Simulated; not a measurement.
# Tl2Ga2Se4, RPBE: a self-consistent calculation at fixed positions

Program: an electronic-structure code (development build), plane waves with its own PAW datasets. The cell matches entry 7221239 of the Crystallography Open Database, at 0.981 times its volume per atom.

## Input

Lengths are in Å, energies in eV and positions fractional. Keys for the starting density, mixing and convergence are left out.

```yaml
crystal:
  lattice:
    - [0.0, 0.0, 6.376837]
    - [4.001299, -4.001299, 3.188418]
    - [4.001299, 4.001299, -3.188418]
  atoms:
    - { symbol: Tl, position: [0.25, 0.0, 0.0] }
    - { symbol: Tl, position: [0.75, 0.0, 0.0] }
    - { symbol: Ga, position: [0.75, 0.5, 0.5] }
    - { symbol: Ga, position: [0.25, 0.5, 0.5] }
    - { symbol: Se, position: [0.657, 0.5, 0.814] }
    - { symbol: Se, position: [0.157, 0.186, 0.5] }
    - { symbol: Se, position: [0.343, 0.5, 0.186] }
    - { symbol: Se, position: [0.843, 0.814, 0.5] }
kpoints:
  mp_grid: { grid: [4, 3, 3], shift: [0.5, 0.0, 0.0] }
magnetization:
  spin_polarized: false
scf:
  occupations: { method: fermi_dirac }
  lower_state_search: "off"
hamiltonian:
  pseudopotentials: { kind: paw }
  xc: rpbe
basis:
  ecutwfc: 420
```

## Result

- Free energy: -52400.0906 eV per cell, -6550.0113 eV per atom (its zero depends on the PAW datasets)
- Energy extrapolated to zero smearing: -52400.0901 eV per cell
- Valence electrons: 116
- k-points at the start of the run: 12
- Spin: not polarised

Electrons near each atom are the smooth valence density's integral over a sphere (radii in Å: Tl 1.40, Ga 1.40, Se 1.40). The spheres may overlap, only waves up to 11 Å⁻¹ are summed, and the values aren't ionic charges.

| Atom | Electrons |
|---|---|
| Tl 1 | 11.11 |
| Tl 2 | 11.11 |
| Ga 3 | 12.28 |
| Ga 4 | 12.28 |
| Se 5 | 15.11 |
| Se 6 | 15.11 |
| Se 7 | 15.11 |
| Se 8 | 15.11 |

Long-wave Fourier components of the smooth valence density, as its integral over the cell times exp(-iG·r), in electrons:

| h k l | d, Å | Re | Im |
|---|---|---|---|
| 0 0 1 | 5.659 | -19.0 | 0.00 |
| 0 1 0 | 5.659 | -19.0 | 0.00 |
| 0 1 -1 | 4.001 | 18.4 | 0.00 |
| 0 1 1 | 4.001 | 18.4 | 0.00 |
| 2 1 -1 | 3.188 | 12.3 | 0.00 |
| 1 0 1 | 3.121 | -34.4 | 0.00 |
| 1 1 -2 | 3.121 | -34.4 | 0.00 |
| 1 2 -1 | 3.121 | 34.4 | 0.00 |
| 1 -1 0 | 3.121 | 34.4 | 0.00 |
| 1 0 -2 | 3.121 | 34.4 | 0.00 |
| 1 1 1 | 3.121 | 34.4 | 0.00 |
| 1 2 0 | 3.121 | -34.4 | 0.00 |
| 1 -1 -1 | 3.121 | -34.4 | 0.00 |
| 0 0 2 | 2.829 | 36.7 | 0.00 |

This state isn't known to be the ground state.
